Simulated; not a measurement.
# Pt2Ba2, PBE: a self-consistent calculation at fixed positions

Program: an electronic-structure code (development build), plane waves with its own PAW datasets. The cell is strained, with displaced atoms. It was generated, and needn't be a real material.

## Input

Lengths are in Å, energies in eV and positions fractional. Keys for the starting density, mixing and convergence are left out.

```yaml
crystal:
  lattice:
    - [2.508652, 4.554982, -0.038941]
    - [-2.510162, 4.555854, -0.056193]
    - [0.01849, -0.058868, 5.443549]
  atoms:
    - { symbol: Pt, position: [0.003448, 0.953241, 0.989458] }
    - { symbol: Pt, position: [0.974292, 0.001134, 0.504998] }
    - { symbol: Ba, position: [0.352597, 0.282321, 0.289984] }
    - { symbol: Ba, position: [0.709481, 0.6557, 0.796164] }
kpoints:
  mp_grid: { grid: [4, 4, 4], shift: [0.5, 0.5, 0.5] }
magnetization:
  spin_polarized: false
scf:
  occupations: { method: fermi_dirac }
  lower_state_search: "off"
hamiltonian:
  pseudopotentials: { kind: paw }
  xc: pbe
basis:
  ecutwfc: 420
```

## Result

- Free energy: -36948.0182 eV per cell, -9237.0045 eV per atom (its zero depends on the PAW datasets)
- Energy extrapolated to zero smearing: -36947.9927 eV per cell
- Valence electrons: 56
- k-points at the start of the run: 32
- Spin: not polarised

Electrons near each atom are the smooth valence density's integral over a sphere (radii in Å: Pt 1.40, Ba 1.40). The spheres may overlap, only waves up to 11 Å⁻¹ are summed, and the values aren't ionic charges.

| Atom | Electrons |
|---|---|
| Pt 1 | 16.97 |
| Pt 2 | 16.96 |
| Ba 3 | 7.42 |
| Ba 4 | 7.44 |

Long-wave Fourier components of the smooth valence density, as the integral over the cell of the density times exp(-iG·r), in electrons:

| h k l | d, Å | Re | Im |
|---|---|---|---|
| 0 0 1 | 5.442 | 0.23 | 1.42 |
| 1 1 0 | 4.555 | 20.4 | 6.13 |
| 0 1 0 | 4.396 | 23.4 | 3.15 |
| 1 0 0 | 4.395 | 23.3 | 2.98 |
| 1 1 -1 | 3.530 | -6.60 | -1.57 |
| 1 1 1 | 3.457 | 5.54 | 0.90 |
| 0 1 -1 | 3.447 | 6.72 | 6.04 |
| 1 0 -1 | 3.427 | 7.79 | -2.82 |
| 1 0 1 | 3.412 | -6.81 | 2.38 |
| 0 1 1 | 3.393 | -8.57 | 5.35 |
| 0 0 2 | 2.721 | 14.7 | 3.62 |
| 1 2 0 | 2.598 | 21.6 | 7.27 |
| 2 1 0 | 2.598 | 22.4 | 4.28 |
| 1 -1 0 | 2.509 | 21.4 | -2.98 |

This state isn't known to be the ground state.
